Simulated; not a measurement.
# Au4Er2Si4, PBE +U: a self-consistent calculation at fixed positions

Program: an electronic-structure code (development build), plane waves with its own PAW datasets. The cell matches entry 1510395 of the Crystallography Open Database, at 1.040 times its volume per atom.

## Input

Lengths are in Å, energies in eV and positions fractional. Keys for the starting density, mixing and convergence are left out.

```yaml
crystal:
  lattice:
    - [0.0, 0.0, 10.30424761]
    - [4.30002231, 0.0, 0.0]
    - [0.0, 4.30002231, 0.0]
  atoms:
    - { symbol: Au, position: [0.25, 0.0, 0.5] }
    - { symbol: Au, position: [0.75, 0.5, 0.0] }
    - { symbol: Au, position: [0.25, 0.5, 0.0] }
    - { symbol: Au, position: [0.75, 0.0, 0.5] }
    - { symbol: Er, position: [0.0, 0.0, 0.0] }
    - { symbol: Er, position: [0.5, 0.5, 0.5] }
    - { symbol: Si, position: [0.39, 0.0, 0.0] }
    - { symbol: Si, position: [0.89, 0.5, 0.5] }
    - { symbol: Si, position: [0.11, 0.5, 0.5] }
    - { symbol: Si, position: [0.61, 0.0, 0.0] }
kpoints:
  mp_grid: { grid: [2, 4, 4], shift: [0.0, 0.0, 0.0] }
magnetization:
  spin_polarized: true
scf:
  occupations: { method: fermi_dirac }
hamiltonian:
  pseudopotentials: { kind: paw }
  xc: pbe
  hubbard:
    projectors: all-electron-ortho-atomic
    sites: [{ species: Er, l: f, u: 4.19, j: 0.49 }]
basis:
  ecutwfc: 420
```

## Result

- Free energy: -79320.4934 eV per cell, -7932.0493 eV per atom (its zero depends on the PAW datasets)
- Energy extrapolated to zero smearing: -79320.4030 eV per cell
- Valence electrons: 136
- k-points at the start of the run: 20 (the crystal's symmetry wasn't imposed)
- Spin: collinear
- Total spin moment of the cell: about 5.5 μB

Electrons near each atom are the smooth valence density's integral over a sphere (radii in Å: Au 1.40, Er 1.40, Si 1.40). The spheres may overlap, only waves up to 11 Å⁻¹ are summed, and the values aren't ionic charges. The spin moments are the program's own, from other spheres that don't overlap.

| Atom | Electrons | Spin moment, μB |
|---|---|---|
| Au 1 | 17.98 | 0.00 |
| Au 2 | 17.98 | 0.00 |
| Au 3 | 17.98 | 0.00 |
| Au 4 | 17.98 | 0.00 |
| Er 5 | 19.76 | 2.75 |
| Er 6 | 19.76 | 2.75 |
| Si 7 | 3.55 | -0.01 |
| Si 8 | 3.55 | -0.01 |
| Si 9 | 3.55 | -0.01 |
| Si 10 | 3.55 | -0.01 |

Long-wave Fourier components of the smooth valence density, as the integral over the cell of the density times exp(-iG·r), in electrons:

| h k l | d, Å | Re | Im |
|---|---|---|---|
| 2 0 0 | 5.152 | -24.7 | 0.00 |
| 1 0 1 | 3.968 | 27.5 | 0.00 |
| 1 0 -1 | 3.968 | 27.5 | 0.00 |
| 1 1 0 | 3.968 | 27.5 | 0.00 |
| 1 -1 0 | 3.968 | 27.5 | 0.00 |
| 0 1 1 | 3.041 | -14.0 | 0.00 |
| 0 1 -1 | 3.041 | -14.0 | 0.00 |
| 3 0 1 | 2.684 | 27.8 | 0.00 |
| 3 0 -1 | 2.684 | 27.8 | 0.00 |
| 3 1 0 | 2.684 | 27.8 | 0.00 |
| 3 -1 0 | 2.684 | 27.8 | 0.00 |
| 2 1 1 | 2.619 | 67.5 | 0.00 |
| 2 1 -1 | 2.619 | 67.5 | 0.00 |
| 2 -1 1 | 2.619 | 67.5 | 0.00 |

This state isn't known to be the ground state. An open f shell has many self-consistent states, and a run often ends in a higher one.
